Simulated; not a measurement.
# NiSbDy, PBE: a self-consistent calculation at fixed positions

Program: an electronic-structure code (development build), plane waves with its own PAW datasets. The cell is strained, with displaced atoms. It was generated, and needn't be a real material.

## Input

Lengths are in Å, energies in eV and positions fractional. Keys for the starting density, mixing and convergence are left out.

```yaml
crystal:
  lattice:
    - [0.035616, 3.160549, 3.199958]
    - [3.170972, 0.055755, 3.179819]
    - [3.210715, 3.180154, 0.016011]
  atoms:
    - { symbol: Ni, position: [0.249234, 0.258793, 0.291848] }
    - { symbol: Sb, position: [0.049636, 0.015365, 0.960888] }
    - { symbol: Dy, position: [0.480022, 0.48245, 0.50637] }
kpoints:
  mp_grid: { grid: [5, 5, 5], shift: [0.5, 0.0, 0.0] }
magnetization:
  spin_polarized: false
scf:
  occupations: { method: fermi_dirac }
  lower_state_search: "off"
hamiltonian:
  pseudopotentials: { kind: paw }
  xc: pbe
basis:
  ecutwfc: 420
```

## Result

- Free energy: -22927.7635 eV per cell, -7642.5878 eV per atom (its zero depends on the PAW datasets)
- Energy extrapolated to zero smearing: -22927.3669 eV per cell
- Valence electrons: 53
- k-points at the start of the run: 63
- Spin: not polarised

Electrons near each atom are the smooth valence density's integral over a sphere (radii in Å: Ni 1.38, Sb 1.40, Dy 1.40). The spheres may overlap, only waves up to 11 Å⁻¹ are summed, and the values aren't ionic charges.

| Atom | Electrons |
|---|---|
| Ni 1 | 17.81 |
| Sb 2 | 13.29 |
| Dy 3 | 18.06 |

Long-wave Fourier components of the smooth valence density, as its integral over the cell times exp(-iG·r), in electrons:

| h k l | d, Å | Re | Im |
|---|---|---|---|
| 1 1 1 | 3.697 | 0.73 | 9.67 |
| 0 0 1 | 3.672 | -8.23 | -11.3 |
| 1 0 0 | 3.641 | -4.36 | -19.8 |
| 0 1 0 | 3.611 | -4.82 | -17.3 |
| 1 1 0 | 3.182 | 7.35 | 0.08 |
| 0 1 1 | 3.172 | 9.05 | 6.70 |
| 1 0 1 | 3.142 | 8.76 | 4.08 |
| 1 1 2 | 2.259 | 26.1 | -4.21 |
| 2 1 1 | 2.248 | 26.2 | -3.42 |
| 1 0 -1 | 2.248 | 26.4 | 1.16 |
| 1 2 1 | 2.245 | 26.5 | -2.87 |
| 0 1 -1 | 2.223 | 27.0 | 1.63 |
| 1 -1 0 | 2.206 | 27.4 | -0.57 |
| 1 2 2 | 1.926 | -8.40 | -10.4 |

This state isn't known to be the ground state.
